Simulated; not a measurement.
# Zn2O2Ni5Mn5, PBE: a self-consistent calculation at fixed positions

Program: an electronic-structure code (development build), plane waves with its own PAW datasets. The cell is a stack of two films. It was generated, and needn't be a real material.

## Input

Lengths are in Å, energies in eV and positions fractional. Keys for the starting density, mixing and convergence are left out.

```yaml
crystal:
  lattice:
    - [3.134027, -0.014681, 0.016622]
    - [-0.835747, 2.928219, -0.000718]
    - [0.107657, 0.025375, 20.405573]
  atoms:
    - { symbol: Zn, position: [0.499084, 0.406861, 0.087839] }
    - { symbol: Zn, position: [0.815391, 0.128131, 0.214814] }
    - { symbol: O, position: [0.54201, 0.428918, 0.19165] }
    - { symbol: O, position: [0.838013, 0.064694, 0.047987] }
    - { symbol: Ni, position: [0.366616, 0.541612, 0.39387] }
    - { symbol: Ni, position: [0.406256, 0.569149, 0.530018] }
    - { symbol: Ni, position: [0.308384, 0.537084, 0.676839] }
    - { symbol: Ni, position: [0.419848, 0.540896, 0.817346] }
    - { symbol: Ni, position: [0.395622, 0.564159, 0.965884] }
    - { symbol: Mn, position: [0.84229, 0.051692, 0.32477] }
    - { symbol: Mn, position: [0.835963, 0.073753, 0.462703] }
    - { symbol: Mn, position: [0.840629, 0.070249, 0.614639] }
    - { symbol: Mn, position: [0.84683, 0.018416, 0.74829] }
    - { symbol: Mn, position: [0.872502, 0.008173, 0.895105] }
kpoints:
  mp_grid: { grid: [6, 6, 1], shift: [0.5, 0.0, 0.0] }
magnetization:
  spin_polarized: false
scf:
  occupations: { method: fermi_dirac }
  lower_state_search: "off"
hamiltonian:
  pseudopotentials: { kind: paw }
  xc: pbe
basis:
  ecutwfc: 420
```

## Result

- Free energy: -56451.7059 eV per cell, -4032.2647 eV per atom (its zero depends on the PAW datasets)
- Energy extrapolated to zero smearing: -56451.1645 eV per cell
- Valence electrons: 201
- k-points at the start of the run: 18
- Spin: not polarised

Electrons near each atom are the smooth valence density's integral over a sphere (radii in Å: Zn 1.40, O 0.95, Ni 1.38, Mn 1.40). The spheres may overlap, only waves up to 11 Å⁻¹ are summed, and the values aren't ionic charges.

| Atom | Electrons |
|---|---|
| Zn 1 | 11.61 |
| Zn 2 | 13.04 |
| O 3 | 5.92 |
| O 4 | 5.57 |
| Ni 5 | 17.83 |
| Ni 6 | 17.68 |
| Ni 7 | 17.94 |
| Ni 8 | 17.76 |
| Ni 9 | 17.41 |
| Mn 10 | 14.39 |
| Mn 11 | 14.59 |
| Mn 12 | 14.54 |
| Mn 13 | 14.59 |
| Mn 14 | 14.41 |

Long-wave Fourier components of the smooth valence density, as its integral over the cell times exp(-iG·r), in electrons:

| h k l | d, Å | Re | Im |
|---|---|---|---|
| 0 0 1 | 20.405 | -14.9 | 20.3 |
| 0 0 2 | 10.202 | 4.73 | 12.1 |
| 0 0 3 | 6.802 | 3.29 | -4.92 |
| 0 0 4 | 5.101 | -2.55 | 9.67 |
| 0 0 5 | 4.081 | 4.82 | 1.05 |
| 0 0 6 | 3.401 | 5.90 | -7.03 |
| 1 0 0 | 3.010 | -25.3 | 9.81 |
| 1 0 1 | 2.982 | 7.86 | 0.73 |
| 1 0 -1 | 2.973 | -21.9 | 4.35 |
| 0 1 0 | 2.924 | -16.3 | -7.15 |
| 0 0 7 | 2.915 | -28.9 | 14.4 |
| 0 1 1 | 2.896 | -19.9 | -9.99 |
| 1 0 2 | 2.895 | -12.9 | -10.4 |
| 0 1 -1 | 2.894 | 12.1 | 6.29 |

This state isn't known to be the ground state.
